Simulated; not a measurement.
# Sr2F2Cl2, r2SCAN: a self-consistent calculation at fixed positions

Program: an electronic-structure code (development build), plane waves with its own PAW datasets. The cell is strained, with displaced atoms. It was generated, and needn't be a real material.

## Input

Lengths are in Å, energies in eV and positions fractional. Keys for the starting density, mixing and convergence are left out.

```yaml
crystal:
  lattice:
    - [4.137126, 0.074153, 0.042033]
    - [0.074153, 4.140201, -0.012833]
    - [0.070884, -0.021641, 6.950163]
  atoms:
    - { symbol: Sr, position: [0.28802, 0.257489, 0.187889] }
    - { symbol: Sr, position: [0.691786, 0.70767, 0.793925] }
    - { symbol: F, position: [0.761559, 0.255005, 0.035926] }
    - { symbol: F, position: [0.290061, 0.825663, 0.003165] }
    - { symbol: Cl, position: [0.204391, 0.292473, 0.644791] }
    - { symbol: Cl, position: [0.834512, 0.726362, 0.367608] }
kpoints:
  mp_grid: { grid: [4, 4, 3], shift: [0.5, 0.5, 0.5] }
magnetization:
  spin_polarized: false
scf:
  occupations: { method: fermi_dirac, width: 0.0818 }
  lower_state_search: "off"
hamiltonian:
  pseudopotentials: { kind: paw }
  xc: r2scan
basis:
  ecutwfc: 500
```

## Result

- Free energy: -10911.4718 eV per cell, -1818.5786 eV per atom (its zero depends on the PAW datasets)
- Energy extrapolated to zero smearing: -10911.4718 eV per cell
- Valence electrons: 48
- k-points at the start of the run: 24
- Spin: not polarised

Electrons near each atom are the smooth valence density's integral over a sphere (radii in Å: Sr 1.40, F 0.96, Cl 1.28). The spheres may overlap, only waves up to 11 Å⁻¹ are summed, and the values aren't ionic charges.

| Atom | Electrons |
|---|---|
| Sr 1 | 8.15 |
| Sr 2 | 8.05 |
| F 3 | 6.78 |
| F 4 | 6.79 |
| Cl 5 | 6.29 |
| Cl 6 | 6.28 |

Long-wave Fourier components of the smooth valence density, as the integral over the cell of the density times exp(-iG·r), in electrons:

| h k l | d, Å | Re | Im |
|---|---|---|---|
| 0 0 1 | 6.949 | 10.7 | -1.10 |
| 0 1 0 | 4.138 | -1.34 | -0.79 |
| 1 0 0 | 4.135 | -0.89 | -0.54 |
| 1 0 1 | 3.586 | -7.02 | -2.05 |
| 0 1 -1 | 3.566 | 8.21 | 0.09 |
| 0 1 1 | 3.545 | -1.72 | -3.13 |
| 1 0 -1 | 3.522 | -1.77 | 0.82 |
| 0 0 2 | 3.474 | 1.35 | -3.70 |
| 1 1 0 | 2.979 | -5.33 | -4.44 |
| 1 -1 0 | 2.874 | 3.46 | -1.72 |
| 1 1 1 | 2.748 | 14.7 | -6.18 |
| 1 1 -1 | 2.728 | 6.26 | -3.91 |
| 1 0 2 | 2.687 | -7.43 | 0.23 |
| 1 -1 1 | 2.674 | -14.3 | 0.91 |

This state isn't known to be the ground state.
